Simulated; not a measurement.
# Cu4Lu4Pb2, PBE: a self-consistent calculation at fixed positions

Program: an electronic-structure code (development build), plane waves with its own PAW datasets. The cell is a known structure type with other elements put in, then strained and with its atoms displaced. It was generated, and needn't be a real material.

## Input

Lengths are in Å, energies in eV and positions fractional. Keys for the starting density, mixing and convergence are left out.

```yaml
crystal:
  lattice:
    - [7.575465, -0.039813, -0.013492]
    - [-0.039813, 7.707999, -0.082708]
    - [-0.006244, -0.038273, 3.581413]
  atoms:
    - { symbol: Cu, position: [0.406582, 0.846321, 0.03738] }
    - { symbol: Cu, position: [0.114785, 0.355851, 0.939183] }
    - { symbol: Cu, position: [0.638189, 0.093475, 0.024746] }
    - { symbol: Cu, position: [0.885294, 0.645121, 0.988843] }
    - { symbol: Lu, position: [0.1869, 0.649348, 0.488514] }
    - { symbol: Lu, position: [0.297499, 0.149506, 0.556452] }
    - { symbol: Lu, position: [0.852182, 0.300258, 0.498831] }
    - { symbol: Lu, position: [0.664962, 0.806072, 0.564774] }
    - { symbol: Pb, position: [0.004861, 0.007348, 0.033676] }
    - { symbol: Pb, position: [0.502757, 0.526438, 0.971334] }
kpoints:
  mp_grid: { grid: [3, 3, 5], shift: [0.5, 0.0, 0.0] }
magnetization:
  spin_polarized: false
scf:
  occupations: { method: fermi_dirac }
  lower_state_search: "off"
hamiltonian:
  pseudopotentials: { kind: paw }
  xc: pbe
basis:
  ecutwfc: 420
```

## Result

- Free energy: -109244.4586 eV per cell, -10924.4459 eV per atom (its zero depends on the PAW datasets)
- Energy extrapolated to zero smearing: -109244.3727 eV per cell
- Valence electrons: 204
- k-points at the start of the run: 23
- Spin: not polarised

Electrons near each atom are the smooth valence density's integral over a sphere (radii in Å: Cu 1.40, Lu 1.40, Pb 1.40). The spheres may overlap, only waves up to 11 Å⁻¹ are summed, and the values aren't ionic charges.

| Atom | Electrons |
|---|---|
| Cu 1 | 18.75 |
| Cu 2 | 18.73 |
| Cu 3 | 18.52 |
| Cu 4 | 18.52 |
| Lu 5 | 22.83 |
| Lu 6 | 22.89 |
| Lu 7 | 22.90 |
| Lu 8 | 23.03 |
| Pb 9 | 12.20 |
| Pb 10 | 12.23 |

Long-wave Fourier components of the smooth valence density, as its integral over the cell times exp(-iG·r), in electrons:

| h k l | d, Å | Re | Im |
|---|---|---|---|
| 0 1 0 | 7.706 | 4.07 | 6.16 |
| 1 0 0 | 7.575 | 4.64 | -1.39 |
| 1 -1 0 | 5.431 | -23.3 | 24.7 |
| 1 1 0 | 5.374 | -32.4 | -13.1 |
| 0 2 0 | 3.853 | -31.3 | -16.6 |
| 2 0 0 | 3.788 | -18.0 | -3.29 |
| 0 0 1 | 3.581 | 5.55 | 13.2 |
| 1 -2 0 | 3.449 | 6.57 | -4.28 |
| 1 2 0 | 3.420 | -20.1 | -8.32 |
| 2 -1 0 | 3.413 | -10.5 | -7.75 |
| 2 1 0 | 3.385 | 2.67 | 3.86 |
| 0 1 -1 | 3.274 | -0.65 | 10.7 |
| 1 0 -1 | 3.242 | -5.96 | 7.62 |
| 1 0 1 | 3.233 | -2.88 | 8.19 |

This state isn't known to be the ground state.
